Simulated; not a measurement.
# O8La4PdLi, r2SCAN: a self-consistent calculation at fixed positions

Program: an electronic-structure code (development build), plane waves with its own PAW datasets. The cell is a known structure type with other elements put in, then strained and with its atoms displaced. It was generated, and needn't be a real material.

## Input

Lengths are in Å, energies in eV and positions fractional. Keys for the starting density, mixing and convergence are left out.

```yaml
crystal:
  lattice:
    - [-5.355807, 0.062304, 0.021255]
    - [0.062238, -5.526891, -0.054247]
    - [-0.054088, 2.822127, 6.25799]
  atoms:
    - { symbol: O, position: [0.743129, 0.752716, 0.996038] }
    - { symbol: O, position: [0.244975, 0.251843, 0.006374] }
    - { symbol: O, position: [0.75372, 0.244053, 0.999517] }
    - { symbol: O, position: [0.240152, 0.752282, 0.99539] }
    - { symbol: La, position: [0.001321, 0.149264, 0.294834] }
    - { symbol: La, position: [0.999243, 0.856354, 0.69948] }
    - { symbol: La, position: [0.510394, 0.34661, 0.699495] }
    - { symbol: La, position: [0.494999, 0.650956, 0.298228] }
    - { symbol: Pd, position: [0.502312, 0.99952, 0.000876] }
    - { symbol: O, position: [0.747379, 0.998992, 0.494026] }
    - { symbol: O, position: [0.258335, 0.504443, 0.501476] }
    - { symbol: O, position: [0.248236, 0.997322, 0.509462] }
    - { symbol: O, position: [0.748753, 0.496108, 0.499989] }
    - { symbol: Li, position: [0.999815, 0.500189, 0.997015] }
kpoints:
  mp_grid: { grid: [4, 4, 3], shift: [0.0, 0.0, 0.0] }
magnetization:
  spin_polarized: false
scf:
  occupations: { method: fermi_dirac }
  lower_state_search: "off"
hamiltonian:
  pseudopotentials: { kind: paw }
  xc: r2scan
basis:
  ecutwfc: 500
```

## Result

- Free energy: -36817.6990 eV per cell, -2629.8356 eV per atom (its zero depends on the PAW datasets)
- Energy extrapolated to zero smearing: -36817.6282 eV per cell
- Valence electrons: 113
- k-points at the start of the run: 26
- Spin: not polarised

Electrons near each atom are the smooth valence density's integral over a sphere (radii in Å: O 0.95, La 1.40, Pd 1.40, Li 1.40). The spheres may overlap, only waves up to 11 Å⁻¹ are summed, and the values aren't ionic charges.

| Atom | Electrons |
|---|---|
| O 1 | 5.75 |
| O 2 | 5.72 |
| O 3 | 5.75 |
| O 4 | 5.73 |
| La 5 | 8.39 |
| La 6 | 8.45 |
| La 7 | 8.44 |
| La 8 | 8.43 |
| Pd 9 | 18.17 |
| O 10 | 5.84 |
| O 11 | 5.81 |
| O 12 | 5.83 |
| O 13 | 5.82 |
| Li 14 | 3.86 |

Long-wave Fourier components of the smooth valence density, as its integral over the cell times exp(-iG·r), in electrons:

| h k l | d, Å | Re | Im |
|---|---|---|---|
| 0 0 1 | 6.230 | 8.29 | 0.12 |
| 1 0 0 | 5.355 | -12.9 | 0.44 |
| 0 1 -1 | 5.087 | 13.3 | -0.37 |
| 0 1 0 | 5.015 | 13.4 | -0.02 |
| 1 0 1 | 4.076 | -11.1 | 0.22 |
| 1 0 -1 | 4.046 | -10.5 | 0.01 |
| 1 -1 1 | 3.733 | -1.22 | 0.57 |
| 1 -1 0 | 3.693 | -2.60 | 0.63 |
| 1 1 -1 | 3.645 | -3.69 | -0.39 |
| 1 1 0 | 3.628 | -1.38 | 0.05 |
| 0 1 -2 | 3.351 | 11.4 | 0.91 |
| 0 1 1 | 3.290 | 10.1 | 0.01 |
| 0 0 2 | 3.115 | 36.9 | -0.56 |
| 1 -1 2 | 2.866 | -27.9 | -0.06 |

This state isn't known to be the ground state.
